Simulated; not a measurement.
# Ca2I6, PBE: a self-consistent calculation at fixed positions

Program: an electronic-structure code (development build), plane waves with its own PAW datasets. The cell is a known structure type with other elements put in, then strained and with its atoms displaced. It was generated, and needn't be a real material.

## Input

Lengths are in Å, energies in eV and positions fractional. Keys for the starting density, mixing and convergence are left out.

```yaml
crystal:
  lattice:
    - [3.85079, 7.008652, -0.049676]
    - [-4.227656, 7.226236, 0.129308]
    - [-0.101575, 0.026092, 4.814209]
  atoms:
    - { symbol: Ca, position: [0.326137, 0.332524, 0.268443] }
    - { symbol: Ca, position: [0.647954, 0.68815, 0.766421] }
    - { symbol: I, position: [0.38917, 0.921683, 0.226945] }
    - { symbol: I, position: [0.064823, 0.310443, 0.729635] }
    - { symbol: I, position: [0.698753, 0.382859, 0.231989] }
    - { symbol: I, position: [0.597737, 0.085115, 0.748315] }
    - { symbol: I, position: [0.905166, 0.705733, 0.254305] }
    - { symbol: I, position: [0.298937, 0.611229, 0.75671] }
kpoints:
  mp_grid: { grid: [3, 3, 4], shift: [0.5, 0.0, 0.0] }
magnetization:
  spin_polarized: false
scf:
  occupations: { method: fermi_dirac }
  lower_state_search: "off"
hamiltonian:
  pseudopotentials: { kind: paw }
  xc: pbe
basis:
  ecutwfc: 420
```

## Result

- Free energy: -48718.6398 eV per cell, -6089.8300 eV per atom (its zero depends on the PAW datasets)
- Energy extrapolated to zero smearing: -48718.4981 eV per cell
- Valence electrons: 122
- k-points at the start of the run: 19
- Spin: not polarised

Electrons near each atom are the smooth valence density's integral over a sphere (radii in Å: Ca 1.40, I 1.40). The spheres may overlap, only waves up to 11 Å⁻¹ are summed, and the values aren't ionic charges.

| Atom | Electrons |
|---|---|
| Ca 1 | 8.40 |
| Ca 2 | 8.42 |
| I 3 | 15.12 |
| I 4 | 15.09 |
| I 5 | 15.06 |
| I 6 | 15.11 |
| I 7 | 15.09 |
| I 8 | 15.08 |

Long-wave Fourier components of the smooth valence density, as its integral over the cell times exp(-iG·r), in electrons:

| h k l | d, Å | Re | Im |
|---|---|---|---|
| 0 1 0 | 7.180 | -13.8 | 0.01 |
| 1 1 0 | 7.110 | -17.4 | -0.68 |
| 1 0 0 | 6.860 | -16.0 | 0.71 |
| 0 0 1 | 4.811 | 1.73 | 0.13 |
| 1 2 0 | 4.184 | -18.4 | -1.73 |
| 0 1 1 | 4.078 | 8.04 | 1.98 |
| 1 -1 0 | 4.032 | -16.7 | 1.18 |
| 1 1 1 | 4.002 | -4.78 | -2.39 |
| 1 0 -1 | 3.999 | -12.6 | 1.83 |
| 2 1 0 | 3.995 | -11.0 | -2.18 |
| 1 1 -1 | 3.967 | 9.77 | -2.77 |
| 0 1 -1 | 3.920 | -6.26 | 3.66 |
| 1 0 1 | 3.881 | 5.21 | 0.85 |
| 0 2 0 | 3.590 | -10.8 | 2.46 |

This state isn't known to be the ground state.
